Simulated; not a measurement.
# Rh3In3Tm3, PBE: a self-consistent calculation at fixed positions

Program: an electronic-structure code (development build), plane waves with its own PAW datasets. The cell is strained, with displaced atoms. It was generated, and needn't be a real material.

## Input

Lengths are in Å, energies in eV and positions fractional. Keys for the starting density, mixing and convergence are left out.

```yaml
crystal:
  lattice:
    - [3.648445, 6.721766, -0.03911]
    - [-3.708943, 6.756695, -0.092065]
    - [0.026965, -0.038565, 3.937259]
  atoms:
    - { symbol: Rh, position: [0.988314, 0.000863, 0.50177], spin: 1.0 }
    - { symbol: In, position: [0.752803, 0.272089, 0.946016] }
    - { symbol: In, position: [0.260167, 0.002189, 0.99206] }
    - { symbol: In, position: [0.015482, 0.732753, 0.974821] }
    - { symbol: Tm, position: [0.402264, 0.58748, 0.47916], spin: 2.0 }
    - { symbol: Tm, position: [0.614379, 0.995776, 0.498137], spin: 2.0 }
    - { symbol: Tm, position: [0.97157, 0.408916, 0.477059], spin: 2.0 }
    - { symbol: Rh, position: [0.306543, 0.336682, 0.024855], spin: 1.0 }
    - { symbol: Rh, position: [0.671818, 0.667663, 0.008244], spin: 1.0 }
kpoints:
  mp_grid: { grid: [3, 3, 5], shift: [0.5, 0.5, 0.5] }
magnetization:
  spin_polarized: true
scf:
  occupations: { method: fermi_dirac }
hamiltonian:
  pseudopotentials: { kind: paw }
  xc: pbe
basis:
  ecutwfc: 420
```

## Result

- Free energy: -74742.3712 eV per cell, -8304.7079 eV per atom (its zero depends on the PAW datasets)
- Energy extrapolated to zero smearing: -74742.0022 eV per cell
- Valence electrons: 159
- k-points at the start of the run: 23
- Spin: collinear
- Total spin moment of the cell: about 4.3 μB

Electrons near each atom are the smooth valence density's integral over a sphere (radii in Å: Rh 1.40, In 1.40, Tm 1.40). The spheres may overlap, only waves up to 11 Å⁻¹ are summed, and the values aren't ionic charges. The spin moments are the program's own, from other spheres that don't overlap.

| Atom | Electrons | Spin moment, μB |
|---|---|---|
| Rh 1 | 16.35 | 0.01 |
| In 2 | 11.68 | 0.00 |
| In 3 | 11.54 | 0.00 |
| In 4 | 11.64 | 0.00 |
| Tm 5 | 20.83 | 1.42 |
| Tm 6 | 20.83 | 1.43 |
| Tm 7 | 20.91 | 1.45 |
| Rh 8 | 16.21 | 0.05 |
| Rh 9 | 16.26 | 0.04 |

Long-wave Fourier components of the smooth valence density, as its integral over the cell times exp(-iG·r), in electrons:

| h k l | d, Å | Re | Im |
|---|---|---|---|
| 1 1 0 | 6.738 | -2.66 | -1.24 |
| 0 1 0 | 6.482 | -6.09 | 0.16 |
| 1 0 0 | 6.433 | 1.33 | 4.58 |
| 0 0 1 | 3.936 | -13.7 | -2.68 |
| 1 2 0 | 3.849 | 0.31 | 19.5 |
| 2 1 0 | 3.818 | 9.22 | -18.7 |
| 1 -1 0 | 3.678 | 4.06 | 19.0 |
| 1 1 -1 | 3.428 | -9.02 | -7.51 |
| 0 1 -1 | 3.397 | -6.29 | -4.51 |
| 1 1 1 | 3.370 | -10.8 | 0.66 |
| 2 2 0 | 3.369 | 16.1 | 1.72 |
| 1 0 1 | 3.362 | -7.83 | -5.07 |
| 1 0 -1 | 3.353 | 0.41 | -8.99 |
| 0 1 1 | 3.333 | -5.67 | 5.46 |

This state isn't known to be the ground state. An open f shell has many self-consistent states, and a run often ends in a higher one.
